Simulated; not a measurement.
# Gd2S4Rb2, a composed functional: a self-consistent calculation at fixed positions

Program: an electronic-structure code (development build), plane waves with its own PAW datasets. The cell is strained, with displaced atoms. It was generated, and needn't be a real material.

## Input

Lengths are in Å, energies in eV and positions fractional. Keys for the starting density, mixing and convergence are left out.

```yaml
crystal:
  lattice:
    - [6.434397, 3.727997, 0.25042]
    - [-2.059179, 3.579698, 0.002167]
    - [2.375334, 1.380409, 7.682022]
  atoms:
    - { symbol: Gd, position: [0.004393, 0.466345, 0.490918] }
    - { symbol: Gd, position: [0.48783, 0.003781, 0.488391] }
    - { symbol: S, position: [0.28264, 0.471332, 0.704601] }
    - { symbol: S, position: [0.766981, 0.015455, 0.721187] }
    - { symbol: S, position: [0.224402, 0.991169, 0.301451] }
    - { symbol: S, position: [0.734012, 0.50202, 0.310674] }
    - { symbol: Rb, position: [0.009122, 0.975711, 0.98623] }
    - { symbol: Rb, position: [0.475446, 0.519662, 0.008218] }
kpoints:
  mp_grid: { grid: [3, 4, 3], shift: [0.0, 0.5, 0.5] }
magnetization:
  spin_polarized: false
scf:
  occupations: { method: fermi_dirac }
  lower_state_search: "off"
hamiltonian:
  pseudopotentials: { kind: paw }
  xc:
    exchange: { pbe: { weight: 1.0, kappa: 0.629, mu: 0.1765 } }
    correlation: { pbe: { weight: 1.0, beta: 0.044 } }
basis:
  ecutwfc: 420
```

## Result

- Free energy: -28657.7718 eV per cell, -3582.2215 eV per atom (its zero depends on the PAW datasets)
- Energy extrapolated to zero smearing: -28656.9114 eV per cell
- Valence electrons: 78
- k-points at the start of the run: 18
- Spin: not polarised

Electrons near each atom are the smooth valence density's integral over a sphere (radii in Å: Gd 1.40, S 1.32, Rb 1.40). The spheres may overlap, only waves up to 11 Å⁻¹ are summed, and the values aren't ionic charges.

| Atom | Electrons |
|---|---|
| Gd 1 | 15.75 |
| Gd 2 | 15.76 |
| S 3 | 5.30 |
| S 4 | 5.23 |
| S 5 | 5.36 |
| S 6 | 5.30 |
| Rb 7 | 7.48 |
| Rb 8 | 7.48 |

Long-wave Fourier components of the smooth valence density, as its integral over the cell times exp(-iG·r), in electrons:

| h k l | d, Å | Re | Im |
|---|---|---|---|
| 0 0 1 | 7.585 | -23.1 | -1.40 |
| 1 0 0 | 6.918 | -0.08 | -3.05 |
| 1 0 1 | 6.423 | -0.28 | 0.75 |
| 1 0 -1 | 4.372 | 0.45 | -0.07 |
| 0 1 0 | 4.130 | 0.31 | -2.34 |
| 1 0 2 | 4.005 | -0.77 | -1.11 |
| 0 0 2 | 3.793 | 22.9 | 5.08 |
| 2 0 1 | 3.704 | -13.7 | -1.58 |
| 0 1 1 | 3.628 | 1.25 | 4.95 |
| 0 1 -1 | 3.626 | -0.74 | 3.88 |
| 1 1 0 | 3.550 | -11.6 | -2.17 |
| 1 -1 0 | 3.542 | -11.4 | 1.72 |
| 1 1 1 | 3.479 | 19.7 | 5.62 |
| 1 -1 1 | 3.469 | 19.6 | 1.77 |

This state isn't known to be the ground state.
